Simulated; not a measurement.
# Ge3Ti2, r2SCAN: a self-consistent calculation at fixed positions

Program: an electronic-structure code (development build), plane waves with its own PAW datasets. The system is an isolated atom, molecule or cluster in a periodic box.

## Input

Lengths are in Å, energies in eV and positions fractional. Keys for the starting density, mixing and convergence are left out.

```yaml
crystal:
  lattice:
    - [12.157791, 0.0, 0.0]
    - [0.0, 12.157791, 0.0]
    - [0.0, 0.0, 12.157791]
  atoms:
    - { symbol: Ge, position: [0.438580766, 0.603729756, 0.32277266] }
    - { symbol: Ge, position: [0.5, 0.5, 0.5] }
    - { symbol: Ge, position: [0.438580766, 0.396270244, 0.67722734] }
    - { symbol: Ti, position: [0.560688052, 0.396270244, 0.32277266] }
    - { symbol: Ti, position: [0.560688052, 0.603729756, 0.67722734] }
kpoints:
  mp_grid: { grid: [1, 1, 1], shift: [0.0, 0.0, 0.0] }
magnetization:
  spin_polarized: false
scf:
  occupations: { method: fermi_dirac }
  lower_state_search: "off"
hamiltonian:
  pseudopotentials: { kind: paw }
  xc: r2scan
total_charge: 1
basis:
  ecutwfc: 500
```

## Result

- Free energy: -17901.4580 eV per cell, -3580.2916 eV per atom (its zero depends on the PAW datasets)
- Energy extrapolated to zero smearing: -17901.3225 eV per cell
- Valence electrons: 65
- k-points at the start of the run: 1
- Spin: not polarised

Electrons near each atom are the smooth valence density's integral over a sphere (radii in Å: Ge 1.40, Ti 1.40). The spheres may overlap, only waves up to 11 Å⁻¹ are summed, and the values aren't ionic charges.

| Atom | Electrons |
|---|---|
| Ge 1 | 12.48 |
| Ge 2 | 12.96 |
| Ge 3 | 12.48 |
| Ti 4 | 10.46 |
| Ti 5 | 10.46 |

Long-wave Fourier components of the smooth valence density, as its integral over the cell times exp(-iG·r), in electrons:

| h k l | d, Å | Re | Im |
|---|---|---|---|
| 0 0 1 | 12.158 | -35.7 | 0.00 |
| 0 1 0 | 12.158 | -53.1 | 0.00 |
| 1 0 0 | 12.158 | -59.5 | -2.08 |
| 0 1 1 | 8.597 | 33.3 | 0.00 |
| 0 1 -1 | 8.597 | 27.4 | 0.00 |
| 1 0 1 | 8.597 | 33.1 | 0.80 |
| 1 0 -1 | 8.597 | 33.1 | 0.80 |
| 1 1 0 | 8.597 | 48.9 | 1.58 |
| 1 -1 0 | 8.597 | 48.9 | 1.58 |
| 1 1 1 | 7.019 | -31.0 | -9.85 |
| 1 1 -1 | 7.019 | -25.6 | 8.63 |
| 1 -1 1 | 7.019 | -25.6 | 8.63 |
| 1 -1 -1 | 7.019 | -31.0 | -9.85 |
| 0 0 2 | 6.079 | -14.5 | 0.00 |

This state isn't known to be the ground state.
